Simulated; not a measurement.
# S8B4Ba2, PBE: a self-consistent calculation at fixed positions

Program: an electronic-structure code (development build), plane waves with its own PAW datasets. The cell is strained, with displaced atoms. It was generated, and needn't be a real material.

## Input

Lengths are in Å, energies in eV and positions fractional. Keys for the starting density, mixing and convergence are left out.

```yaml
crystal:
  lattice:
    - [6.517977, 0.001743, -0.018754]
    - [3.25693, -7.641389, -0.024327]
    - [2.131514, -0.01016, -5.454999]
  atoms:
    - { symbol: S, position: [0.274946, 0.035101, 0.753507] }
    - { symbol: S, position: [0.307764, 0.972519, 0.256631] }
    - { symbol: B, position: [0.862957, 0.734648, 0.632579] }
    - { symbol: B, position: [0.60021, 0.267971, 0.124194] }
    - { symbol: B, position: [0.44793, 0.042636, 0.941724] }
    - { symbol: B, position: [0.489136, 0.961288, 0.440528] }
    - { symbol: S, position: [0.42685, 0.273523, 0.961273] }
    - { symbol: S, position: [0.696756, 0.728947, 0.453314] }
    - { symbol: Ba, position: [0.900262, 0.308021, 0.536588] }
    - { symbol: Ba, position: [0.202903, 0.692071, 0.025644] }
    - { symbol: S, position: [0.684757, 0.095743, 0.317375] }
    - { symbol: S, position: [0.781992, 0.901785, 0.836218] }
    - { symbol: S, position: [0.144122, 0.568075, 0.576803] }
    - { symbol: S, position: [0.716126, 0.440973, 0.076405] }
kpoints:
  mp_grid: { grid: [3, 3, 4], shift: [0.5, 0.5, 0.5] }
magnetization:
  spin_polarized: false
scf:
  occupations: { method: fermi_dirac }
  lower_state_search: "off"
hamiltonian:
  pseudopotentials: { kind: paw }
  xc: pbe
basis:
  ecutwfc: 420
```

## Result

- Free energy: -19752.2685 eV per cell, -1410.8763 eV per atom (its zero depends on the PAW datasets)
- Energy extrapolated to zero smearing: -19752.2685 eV per cell
- Valence electrons: 80
- k-points at the start of the run: 18
- Spin: not polarised

Electrons near each atom are the smooth valence density's integral over a sphere (radii in Å: S 1.32, B 1.15, Ba 1.40). The spheres may overlap, only waves up to 11 Å⁻¹ are summed, and the values aren't ionic charges.

| Atom | Electrons |
|---|---|
| S 1 | 5.71 |
| S 2 | 5.75 |
| B 3 | 3.59 |
| B 4 | 3.67 |
| B 5 | 3.44 |
| B 6 | 3.51 |
| S 7 | 5.82 |
| S 8 | 5.74 |
| Ba 9 | 7.36 |
| Ba 10 | 7.36 |
| S 11 | 5.77 |
| S 12 | 5.72 |
| S 13 | 5.57 |
| S 14 | 5.50 |

Long-wave Fourier components of the smooth valence density, as the integral over the cell of the density times exp(-iG·r), in electrons:

| h k l | d, Å | Re | Im |
|---|---|---|---|
| 0 1 0 | 7.642 | 6.41 | 0.06 |
| 1 0 0 | 5.640 | -4.40 | 2.86 |
| 1 1 0 | 5.633 | -5.34 | 2.74 |
| 0 0 1 | 5.449 | 0.64 | 0.05 |
| 1 1 1 | 4.827 | 6.62 | 2.85 |
| 1 0 1 | 4.822 | -6.06 | -0.71 |
| 0 1 1 | 4.445 | -2.30 | -2.16 |
| 0 1 -1 | 4.428 | 2.34 | -1.42 |
| 1 -1 0 | 3.905 | -12.5 | -7.20 |
| 1 2 0 | 3.897 | -13.1 | -6.67 |
| 0 2 0 | 3.821 | -0.41 | -0.47 |
| 1 2 1 | 3.603 | 0.27 | 3.96 |
| 1 -1 1 | 3.595 | 0.08 | -4.36 |
| 1 0 -1 | 3.386 | -9.56 | -11.0 |

This state isn't known to be the ground state.
